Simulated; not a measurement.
# CH4, r2SCAN: a self-consistent calculation at fixed positions

Program: an electronic-structure code (development build), plane waves with its own PAW datasets. The system is an isolated atom, molecule or cluster in a periodic box.

## Input

Lengths are in Å, energies in eV and positions fractional. Keys for the starting density, mixing and convergence are left out.

```yaml
crystal:
  lattice:
    - [11.199064, 0.0, 0.0]
    - [0.0, 10.879819, 0.0]
    - [0.0, 0.0, 10.92015]
  atoms:
    - { symbol: C, position: [0.508175494, 0.488374235, 0.529744638] }
    - { symbol: H, position: [0.52276725, 0.565713144, 0.56731707] }
    - { symbol: H, position: [0.578093103, 0.434286856, 0.556365985] }
    - { symbol: H, position: [0.421906897, 0.445639179, 0.55274819] }
    - { symbol: H, position: [0.515512899, 0.498975804, 0.43268293] }
kpoints:
  mp_grid: { grid: [1, 1, 1], shift: [0.0, 0.0, 0.0] }
magnetization:
  spin_polarized: true
scf:
  occupations: { method: gaussian, width: 0.0846 }
hamiltonian:
  pseudopotentials: { kind: paw }
  xc: r2scan
total_charge: 1
basis:
  ecutwfc: 500
```

## Result

- Free energy: -303.9357 eV per cell, -60.7871 eV per atom (its zero depends on the PAW datasets)
- Energy extrapolated to zero smearing: -303.9357 eV per cell
- Valence electrons: 7
- k-points at the start of the run: 1
- Spin: collinear
- Total spin moment of the cell: about 1.0 μB

Electrons near each atom are the smooth valence density's integral over a sphere (radii in Å: C 1.06, H 0.66). The spheres may overlap, only waves up to 11 Å⁻¹ are summed, and the values aren't ionic charges. The spin moments are the program's own, from other spheres that don't overlap.

| Atom | Electrons | Spin moment, μB |
|---|---|---|
| C 1 | 4.63 | 0.09 |
| H 2 | 1.06 | 0.00 |
| H 3 | 0.90 | 0.04 |
| H 4 | 0.76 | 0.08 |
| H 5 | 0.70 | 0.18 |

Long-wave Fourier components of the smooth valence density, as its integral over the cell times exp(-iG·r), in electrons:

| h k l | d, Å | Re | Im |
|---|---|---|---|
| 1 0 0 | 11.199 | -6.60 | 0.39 |
| 0 0 1 | 10.920 | -6.52 | 1.27 |
| 0 1 0 | 10.880 | -6.60 | -0.51 |
| 1 0 1 | 7.819 | 6.07 | -1.53 |
| 1 0 -1 | 7.819 | 6.23 | 0.82 |
| 1 1 0 | 7.804 | 6.24 | 0.08 |
| 1 -1 0 | 7.804 | 6.21 | -0.80 |
| 0 1 1 | 7.707 | 6.21 | -0.68 |
| 0 1 -1 | 7.707 | 6.09 | 1.67 |
| 1 1 1 | 6.349 | -5.79 | 0.99 |
| 1 1 -1 | 6.349 | -5.84 | -1.19 |
| 1 -1 1 | 6.349 | -5.67 | 1.85 |
| 1 -1 -1 | 6.349 | -5.91 | -0.34 |
| 2 0 0 | 5.599 | 5.52 | -0.70 |

This state isn't known to be the ground state.
